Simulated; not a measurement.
# HGeSrGa, r2SCAN: a self-consistent calculation at fixed positions

Program: an electronic-structure code (development build), plane waves with its own PAW datasets. The cell is a known structure type with other elements put in, at an estimated volume, with no exact symmetry. It was generated, and needn't be a real material.

## Input

Lengths are in Å, energies in eV and positions fractional. Keys for the starting density, mixing and convergence are left out.

```yaml
crystal:
  lattice:
    - [2.20203739, 3.72303909, 0.01784276]
    - [-2.13212288, 3.68267295, 0.0358552]
    - [-0.02127697, 0.03662285, 5.15638048]
  atoms:
    - { symbol: H, position: [0.753122, 0.612024, 0.867287] }
    - { symbol: Ge, position: [0.346127, 0.317496, 0.407981] }
    - { symbol: Sr, position: [0.014895, 0.97323, 0.985358] }
    - { symbol: Ga, position: [0.642782, 0.730734, 0.577788] }
kpoints:
  mp_grid: { grid: [5, 5, 4], shift: [0.5, 0.5, 0.5] }
magnetization:
  spin_polarized: false
scf:
  occupations: { method: fermi_dirac }
  lower_state_search: "off"
hamiltonian:
  pseudopotentials: { kind: paw }
  xc: r2scan
basis:
  ecutwfc: 500
```

## Result

- Free energy: -11665.9160 eV per cell, -2916.4790 eV per atom (its zero depends on the PAW datasets)
- Energy extrapolated to zero smearing: -11665.9146 eV per cell
- Valence electrons: 38
- k-points at the start of the run: 50
- Spin: not polarised

Electrons near each atom are the smooth valence density's integral over a sphere (radii in Å: H 0.66, Ge 1.40, Sr 1.40, Ga 1.40). The spheres may overlap, only waves up to 11 Å⁻¹ are summed, and the values aren't ionic charges.

| Atom | Electrons |
|---|---|
| H 1 | 0.72 |
| Ge 2 | 12.95 |
| Sr 3 | 8.03 |
| Ga 4 | 12.24 |

Long-wave Fourier components of the smooth valence density, as the integral over the cell of the density times exp(-iG·r), in electrons:

| h k l | d, Å | Re | Im |
|---|---|---|---|
| 0 0 1 | 5.156 | -12.4 | -0.07 |
| 1 0 0 | 3.771 | -6.78 | -0.81 |
| 0 1 0 | 3.710 | -0.73 | 1.54 |
| 1 1 0 | 3.702 | -7.52 | 1.96 |
| 1 0 -1 | 3.044 | 22.6 | -0.34 |
| 1 0 1 | 3.044 | 6.06 | 1.29 |
| 0 1 1 | 3.032 | -1.04 | 2.23 |
| 1 1 1 | 3.028 | 22.1 | -1.41 |
| 0 1 -1 | 2.991 | 17.9 | -1.20 |
| 1 1 -1 | 2.987 | 6.03 | -1.05 |
| 0 0 2 | 2.578 | 11.8 | 2.44 |
| 1 -1 0 | 2.167 | 16.9 | 1.34 |
| 2 1 0 | 2.162 | 18.2 | -1.65 |
| 0 1 2 | 2.131 | 12.9 | -0.37 |

This state isn't known to be the ground state.
